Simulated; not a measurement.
# DyFeP2, r2SCAN: a self-consistent calculation at fixed positions

Program: an electronic-structure code (development build), plane waves with its own PAW datasets. The cell is a known structure type with other elements put in, at an estimated volume. It was generated, and needn't be a real material.

## Input

Lengths are in Å, energies in eV and positions fractional. Keys for the starting density, mixing and convergence are left out.

```yaml
crystal:
  lattice:
    - [4.403684, 0.0, 0.0]
    - [0.0, 4.403684, 0.0]
    - [0.0, 0.0, 3.796506]
  atoms:
    - { symbol: Dy, position: [0.5, 0.5, 0.5] }
    - { symbol: Fe, position: [0.0, 0.0, 0.0] }
    - { symbol: P, position: [0.5, 0.0, 0.0] }
    - { symbol: P, position: [0.0, 0.5, 0.0] }
kpoints:
  mp_grid: { grid: [4, 4, 5], shift: [0.5, 0.5, 0.5] }
magnetization:
  spin_polarized: false
scf:
  occupations: { method: fermi_dirac, width: 0.0116 }
  lower_state_search: standard
hamiltonian:
  pseudopotentials: { kind: paw }
  xc: r2scan
basis:
  ecutwfc: 500
```

## Result

- Free energy: -16619.3757 eV per cell, -4154.8439 eV per atom (its zero depends on the PAW datasets)
- Energy extrapolated to zero smearing: -16619.3726 eV per cell
- Valence electrons: 46
- k-points at the start of the run: 40 (the crystal's symmetry wasn't imposed)
- Spin: not polarised

Electrons near each atom are the smooth valence density's integral over a sphere (radii in Å: Dy 1.40, Fe 1.40, P 1.39). The spheres may overlap, only waves up to 11 Å⁻¹ are summed, and the values aren't ionic charges.

| Atom | Electrons |
|---|---|
| Dy 1 | 17.87 |
| Fe 2 | 16.17 |
| P 3 | 4.79 |
| P 4 | 4.79 |

Long-wave Fourier components of the smooth valence density, as its integral over the cell times exp(-iG·r), in electrons:

| h k l | d, Å | Re | Im |
|---|---|---|---|
| 0 1 0 | 4.404 | -2.05 | 0.00 |
| 1 0 0 | 4.404 | -2.05 | 0.00 |
| 0 0 1 | 3.796 | 3.57 | 0.00 |
| 1 1 0 | 3.114 | 20.8 | 0.00 |
| 1 -1 0 | 3.114 | 20.8 | 0.00 |
| 0 1 1 | 2.875 | 23.4 | 0.00 |
| 0 1 -1 | 2.875 | 23.4 | 0.00 |
| 1 0 1 | 2.875 | 23.4 | 0.00 |
| 1 0 -1 | 2.875 | 23.4 | 0.00 |
| 1 1 1 | 2.408 | -2.51 | 0.00 |
| 1 1 -1 | 2.408 | -2.51 | 0.00 |
| 1 -1 1 | 2.408 | -2.51 | 0.00 |
| 1 -1 -1 | 2.408 | -2.51 | 0.00 |
| 0 2 0 | 2.202 | 20.0 | 0.00 |

This state isn't known to be the ground state.
